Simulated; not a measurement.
# Co4Si2O8, LDA: a self-consistent calculation at fixed positions

Program: an electronic-structure code (development build), plane waves with its own PAW datasets. The cell is a known structure type with other elements put in, at an estimated volume. It was generated, and needn't be a real material.

## Input

Lengths are in Å, energies in eV and positions fractional. Keys for the starting density, mixing and convergence are left out.

```yaml
crystal:
  lattice:
    - [0.0, 4.07786672, 4.07786672]
    - [4.07786672, 0.0, 4.07786672]
    - [4.07786672, 4.07786672, 0.0]
  atoms:
    - { symbol: Co, position: [0.5, 0.5, 0.5] }
    - { symbol: Co, position: [0.0, 0.5, 0.5] }
    - { symbol: Co, position: [0.5, 0.5, 0.0] }
    - { symbol: Co, position: [0.5, 0.0, 0.5] }
    - { symbol: Si, position: [0.125, 0.125, 0.125] }
    - { symbol: Si, position: [0.875, 0.875, 0.875] }
    - { symbol: O, position: [0.2409, 0.2409, 0.2409] }
    - { symbol: O, position: [0.2227, 0.7591, 0.7591] }
    - { symbol: O, position: [0.2409, 0.2409, 0.7773] }
    - { symbol: O, position: [0.7591, 0.2227, 0.7591] }
    - { symbol: O, position: [0.7773, 0.2409, 0.2409] }
    - { symbol: O, position: [0.7591, 0.7591, 0.7591] }
    - { symbol: O, position: [0.2409, 0.7773, 0.2409] }
    - { symbol: O, position: [0.7591, 0.7591, 0.2227] }
kpoints:
  mp_grid: { grid: [4, 4, 4], shift: [0.0, 0.0, 0.0] }
magnetization:
  spin_polarized: false
scf:
  occupations: { method: fermi_dirac }
  lower_state_search: "off"
hamiltonian:
  pseudopotentials: { kind: paw }
  xc: lda
basis:
  ecutwfc: 420
```

## Result

- Free energy: -25908.2244 eV per cell, -1850.5875 eV per atom (its zero depends on the PAW datasets)
- Energy extrapolated to zero smearing: -25907.8320 eV per cell
- Valence electrons: 124
- k-points at the start of the run: 8
- Spin: not polarised

Electrons near each atom are the smooth valence density's integral over a sphere (radii in Å: Co 1.39, Si 1.40, O 0.95). The spheres may overlap, only waves up to 11 Å⁻¹ are summed, and the values aren't ionic charges.

| Atom | Electrons |
|---|---|
| Co 1 | 16.57 |
| Co 2 | 16.57 |
| Co 3 | 16.57 |
| Co 4 | 16.57 |
| Si 5 | 7.08 |
| Si 6 | 7.08 |
| O 7 | 5.78 |
| O 8 | 5.78 |
| O 9 | 5.78 |
| O 10 | 5.78 |
| O 11 | 5.78 |
| O 12 | 5.78 |
| O 13 | 5.78 |
| O 14 | 5.78 |

Long-wave Fourier components of the smooth valence density, as its integral over the cell times exp(-iG·r), in electrons:

| h k l | d, Å | Re | Im |
|---|---|---|---|
| 0 0 1 | 4.709 | -22.7 | 0.00 |
| 0 1 0 | 4.709 | -22.7 | 0.00 |
| 1 0 0 | 4.709 | -22.7 | 0.00 |
| 1 1 1 | 4.709 | 22.7 | 0.00 |
| 0 1 -1 | 2.884 | 2.09 | 0.00 |
| 1 0 -1 | 2.884 | 2.09 | 0.00 |
| 1 1 2 | 2.884 | -2.09 | 0.00 |
| 1 2 1 | 2.884 | -2.09 | 0.00 |
| 1 -1 0 | 2.884 | 2.09 | 0.00 |
| 2 1 1 | 2.884 | -2.09 | 0.00 |
| 0 1 2 | 2.459 | -23.9 | 0.00 |
| 0 2 1 | 2.459 | -23.9 | 0.00 |
| 1 0 2 | 2.459 | -23.9 | 0.00 |
| 1 -1 1 | 2.459 | 23.9 | 0.00 |

This state isn't known to be the ground state.
